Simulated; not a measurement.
# Zn4Sr2As4, a composed functional: a self-consistent calculation at fixed positions

Program: an electronic-structure code (development build), plane waves with its own PAW datasets. The cell is a known structure type with other elements put in, at an estimated volume. It was generated, and needn't be a real material.

## Input

Lengths are in Å, energies in eV and positions fractional. Keys for the starting density, mixing and convergence are left out.

```yaml
crystal:
  lattice:
    - [1.990113, 3.446975, 0.0]
    - [-1.990113, 3.446975, 0.0]
    - [0.0, 0.0, 17.072118]
  atoms:
    - { symbol: Zn, position: [0.33333, 0.33334, 0.1736] }
    - { symbol: Zn, position: [0.66667, 0.66666, 0.6736] }
    - { symbol: Zn, position: [0.33333, 0.33334, 0.3264] }
    - { symbol: Zn, position: [0.66667, 0.66666, 0.8264] }
    - { symbol: Sr, position: [0.0, 0.0, 0.0] }
    - { symbol: Sr, position: [0.0, 0.0, 0.5] }
    - { symbol: As, position: [0.33333, 0.33334, 0.60916] }
    - { symbol: As, position: [0.66667, 0.66666, 0.10916] }
    - { symbol: As, position: [0.33333, 0.33334, 0.89084] }
    - { symbol: As, position: [0.66667, 0.66666, 0.39084] }
kpoints:
  mp_grid: { grid: [3, 3, 1], shift: [0, 0, 0] }
magnetization:
  spin_polarized: false
scf:
  occupations: { method: fermi_dirac }
hamiltonian:
  pseudopotentials: { kind: paw }
  xc:
    exchange: hjs_pbesol
    correlation: pbesol
    exx: { coeff: 0.161, omega: 0.217 }
basis:
  ecutwfc: 420
```

## Result

The hybrid ran on the mesh above. Its free energy and density were then corrected to a 5×5×1 mesh, by adding the change that a PBEsol run showed between the two meshes.

- Free energy: -39447.1714 eV per cell, -3944.7171 eV per atom (its zero depends on the PAW datasets)
- Valence electrons: 128
- k-points at the start of the run: 3
- Spin: not polarised

Electrons near each atom are the smooth valence density's integral over a sphere (radii in Å: Zn 1.40, Sr 1.40, As 1.40). The spheres may overlap, only waves up to 11 Å⁻¹ are summed, and the values aren't ionic charges.

| Atom | Electrons |
|---|---|
| Zn 1 | 11.14 |
| Zn 2 | 11.14 |
| Zn 3 | 11.14 |
| Zn 4 | 11.14 |
| Sr 5 | 8.22 |
| Sr 6 | 8.22 |
| As 7 | 14.20 |
| As 8 | 14.20 |
| As 9 | 14.20 |
| As 10 | 14.20 |

Long-wave Fourier components of the smooth valence density, as its integral over the cell times exp(-iG·r), in electrons:

| h k l | d, Å | Re | Im |
|---|---|---|---|
| 0 0 2 | 8.536 | 2.82 | 0.00 |
| 0 0 4 | 4.268 | -45.5 | 0.00 |
| 0 1 0 | 3.447 | -29.2 | 0.00 |
| 1 0 0 | 3.447 | -29.2 | 0.00 |
| 1 1 0 | 3.447 | -29.2 | 0.00 |
| 0 1 1 | 3.379 | -3.57 | 0.00 |
| 0 1 -1 | 3.379 | 3.57 | 0.00 |
| 1 0 1 | 3.379 | -3.57 | 0.00 |
| 1 0 -1 | 3.379 | 3.57 | 0.00 |
| 1 1 1 | 3.379 | 3.57 | 0.00 |
| 1 1 -1 | 3.379 | -3.57 | 0.00 |
| 0 1 2 | 3.196 | 15.7 | 0.00 |
| 0 1 -2 | 3.196 | 15.7 | 0.00 |
| 1 0 2 | 3.196 | 15.7 | 0.00 |

This state isn't known to be the ground state.
